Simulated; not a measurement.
# Ca2Ni2Ge2H2, r2SCAN +U: a self-consistent calculation at fixed positions

Program: an electronic-structure code (development build), plane waves with its own PAW datasets. The cell is strained, with displaced atoms. It was generated, and needn't be a real material.

## Input

Lengths are in Å, energies in eV and positions fractional. Keys for the starting density, mixing and convergence are left out.

```yaml
crystal:
  lattice:
    - [4.072411, 0.018097, 0.028239]
    - [0.018097, 4.053726, -0.017251]
    - [0.054768, -0.033458, 7.769136]
  atoms:
    - { symbol: Ca, position: [0.219323, 0.257953, 0.132301], spin: 0.0 }
    - { symbol: Ca, position: [0.754264, 0.687105, 0.852032], spin: 0.0 }
    - { symbol: Ni, position: [0.748656, 0.278657, 0.479021], spin: 2.0 }
    - { symbol: Ni, position: [0.229097, 0.732125, 0.523337], spin: 2.0 }
    - { symbol: Ge, position: [0.259215, 0.298786, 0.656581], spin: 0.0 }
    - { symbol: Ge, position: [0.744496, 0.774062, 0.323115], spin: 0.0 }
    - { symbol: H, position: [0.728177, 0.266231, 0.017108], spin: 0.0 }
    - { symbol: H, position: [0.280637, 0.786076, 0.005913], spin: 0.0 }
kpoints:
  mp_grid: { grid: [5, 5, 3], shift: [0.0, 0.5, 0.5] }
magnetization:
  spin_polarized: true
scf:
  occupations: { method: fermi_dirac }
  lower_state_search: "off"
hamiltonian:
  pseudopotentials: { kind: paw }
  xc: r2scan
  hubbard: { projectors: atomic, sites: [{ species: Ni, l: d, u_eff: 2.01 }] }
basis:
  ecutwfc: 500
```

## Result

- Free energy: -23973.4033 eV per cell, -2996.6754 eV per atom (its zero depends on the PAW datasets)
- Energy extrapolated to zero smearing: -23973.3596 eV per cell
- Valence electrons: 86
- k-points at the start of the run: 38
- Spin: collinear, with every site's spin moment under 0.01 μB

Electrons near each atom are the smooth valence density's integral over a sphere (radii in Å: Ca 1.40, Ni 1.38, Ge 1.40, H 0.66). The spheres may overlap, only waves up to 11 Å⁻¹ are summed, and the values aren't ionic charges.

| Atom | Electrons |
|---|---|
| Ca 1 | 8.47 |
| Ca 2 | 8.44 |
| Ni 3 | 17.69 |
| Ni 4 | 17.90 |
| Ge 5 | 13.33 |
| Ge 6 | 12.98 |
| H 7 | 0.69 |
| H 8 | 0.68 |

Long-wave Fourier components of the smooth valence density, as its integral over the cell times exp(-iG·r), in electrons:

| h k l | d, Å | Re | Im |
|---|---|---|---|
| 0 0 1 | 7.768 | -33.9 | -0.17 |
| 1 0 0 | 4.072 | 2.06 | 0.26 |
| 0 1 0 | 4.053 | -9.11 | -0.01 |
| 0 0 2 | 3.884 | 17.4 | -2.39 |
| 1 0 1 | 3.628 | 12.2 | -0.03 |
| 0 1 -1 | 3.607 | -0.47 | 5.81 |
| 1 0 -1 | 3.586 | -13.4 | 1.25 |
| 0 1 1 | 3.581 | 8.00 | -5.71 |
| 1 1 0 | 2.886 | -0.90 | 2.44 |
| 1 -1 0 | 2.860 | 0.47 | 0.19 |
| 1 0 2 | 2.830 | -31.9 | -4.01 |
| 0 1 -2 | 2.817 | 15.5 | -4.88 |
| 0 1 2 | 2.792 | -20.9 | -1.18 |
| 1 0 -2 | 2.791 | 34.7 | -1.70 |

This state isn't known to be the ground state.
